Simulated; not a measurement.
# TeCa, r2SCAN: a self-consistent calculation at fixed positions

Program: an electronic-structure code (development build), plane waves with its own PAW datasets. The cell is a known structure type with other elements put in, at an estimated volume. It was generated, and needn't be a real material.

## Input

Lengths are in Å, energies in eV and positions fractional. Keys for the starting density, mixing and convergence are left out.

```yaml
crystal:
  lattice:
    - [0.0, 3.094231, 3.094231]
    - [3.094231, 0.0, 3.094231]
    - [3.094231, 3.094231, 0.0]
  atoms:
    - { symbol: Te, position: [0.0, 0.0, 0.0] }
    - { symbol: Ca, position: [0.5, 0.5, 0.5] }
kpoints:
  mp_grid: { grid: [5, 5, 5], shift: [0.0, 0.0, 0.0] }
magnetization:
  spin_polarized: false
scf:
  occupations: { method: cold, width: 0.0287 }
  lower_state_search: "off"
hamiltonian:
  pseudopotentials: { kind: paw }
  xc: r2scan
basis:
  ecutwfc: 500
```

## Result

- Free energy: -8820.2694 eV per cell, -4410.1347 eV per atom (its zero depends on the PAW datasets)
- Energy extrapolated to zero smearing: -8820.2694 eV per cell
- Valence electrons: 26
- k-points at the start of the run: 10
- Spin: not polarised

Electrons near each atom are the smooth valence density's integral over a sphere (radii in Å: Te 1.40, Ca 1.40). The spheres may overlap, only waves up to 11 Å⁻¹ are summed, and the values aren't ionic charges.

| Atom | Electrons |
|---|---|
| Te 1 | 14.32 |
| Ca 2 | 8.43 |

Long-wave Fourier components of the smooth valence density, as its integral over the cell times exp(-iG·r), in electrons:

| h k l | d, Å | Re | Im |
|---|---|---|---|
| 0 1 0 | 3.573 | 4.52 | 0.00 |
| 1 0 0 | 3.573 | 4.52 | 0.00 |
| 0 0 1 | 3.573 | 4.52 | 0.00 |
| 1 1 1 | 3.573 | 4.52 | 0.00 |
| 0 1 1 | 3.094 | 15.4 | 0.00 |
| 1 0 1 | 3.094 | 15.4 | 0.00 |
| 1 1 0 | 3.094 | 15.4 | 0.00 |
| 1 -1 0 | 2.188 | 10.7 | 0.00 |
| 0 1 -1 | 2.188 | 10.7 | 0.00 |
| 1 0 -1 | 2.188 | 10.7 | 0.00 |
| 1 1 2 | 2.188 | 10.7 | 0.00 |
| 1 2 1 | 2.188 | 10.7 | 0.00 |
| 2 1 1 | 2.188 | 10.7 | 0.00 |
| 1 -1 1 | 1.866 | 2.12 | 0.00 |

This state isn't known to be the ground state.
